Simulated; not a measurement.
# LiPb, r2SCAN: a self-consistent calculation at fixed positions

Program: an electronic-structure code (development build), plane waves with its own PAW datasets. The cell is a known structure type with other elements put in, at an estimated volume. It was generated, and needn't be a real material.

## Input

Lengths are in Å, energies in eV and positions fractional. Keys for the starting density, mixing and convergence are left out.

```yaml
crystal:
  lattice:
    - [3.48418, 0.0, 0.0]
    - [0.0, 3.48418, 0.0]
    - [0.0, 0.0, 3.48418]
  atoms:
    - { symbol: Li, position: [0.0, 0.0, 0.0] }
    - { symbol: Pb, position: [0.5, 0.5, 0.5] }
kpoints:
  mp_grid: { grid: [5, 5, 5], shift: [0.0, 0.0, 0.0] }
magnetization:
  spin_polarized: false
scf:
  occupations: { method: fermi_dirac }
  lower_state_search: "off"
hamiltonian:
  pseudopotentials: { kind: paw }
  xc: r2scan
basis:
  ecutwfc: 500
```

## Result

- Free energy: -12126.5378 eV per cell, -6063.2689 eV per atom (its zero depends on the PAW datasets)
- Energy extrapolated to zero smearing: -12126.5235 eV per cell
- Valence electrons: 17
- k-points at the start of the run: 10
- Spin: not polarised

Electrons near each atom are the smooth valence density's integral over a sphere (radii in Å: Li 1.40, Pb 1.40). The spheres may overlap, only waves up to 11 Å⁻¹ are summed, and the values aren't ionic charges.

| Atom | Electrons |
|---|---|
| Li 1 | 2.63 |
| Pb 2 | 12.06 |

Long-wave Fourier components of the smooth valence density, as its integral over the cell times exp(-iG·r), in electrons:

| h k l | d, Å | Re | Im |
|---|---|---|---|
| 0 0 1 | 3.484 | -6.66 | 0.00 |
| 0 1 0 | 3.484 | -6.66 | 0.00 |
| 1 0 0 | 3.484 | -6.66 | 0.00 |
| 0 1 1 | 2.464 | 7.50 | 0.00 |
| 0 1 -1 | 2.464 | 7.50 | 0.00 |
| 1 0 1 | 2.464 | 7.50 | 0.00 |
| 1 0 -1 | 2.464 | 7.50 | 0.00 |
| 1 1 0 | 2.464 | 7.50 | 0.00 |
| 1 -1 0 | 2.464 | 7.50 | 0.00 |
| 1 1 1 | 2.012 | -2.78 | 0.00 |
| 1 1 -1 | 2.012 | -2.78 | 0.00 |
| 1 -1 1 | 2.012 | -2.78 | 0.00 |
| 1 -1 -1 | 2.012 | -2.78 | 0.00 |
| 0 0 2 | 1.742 | 4.65 | 0.00 |

This state isn't known to be the ground state.
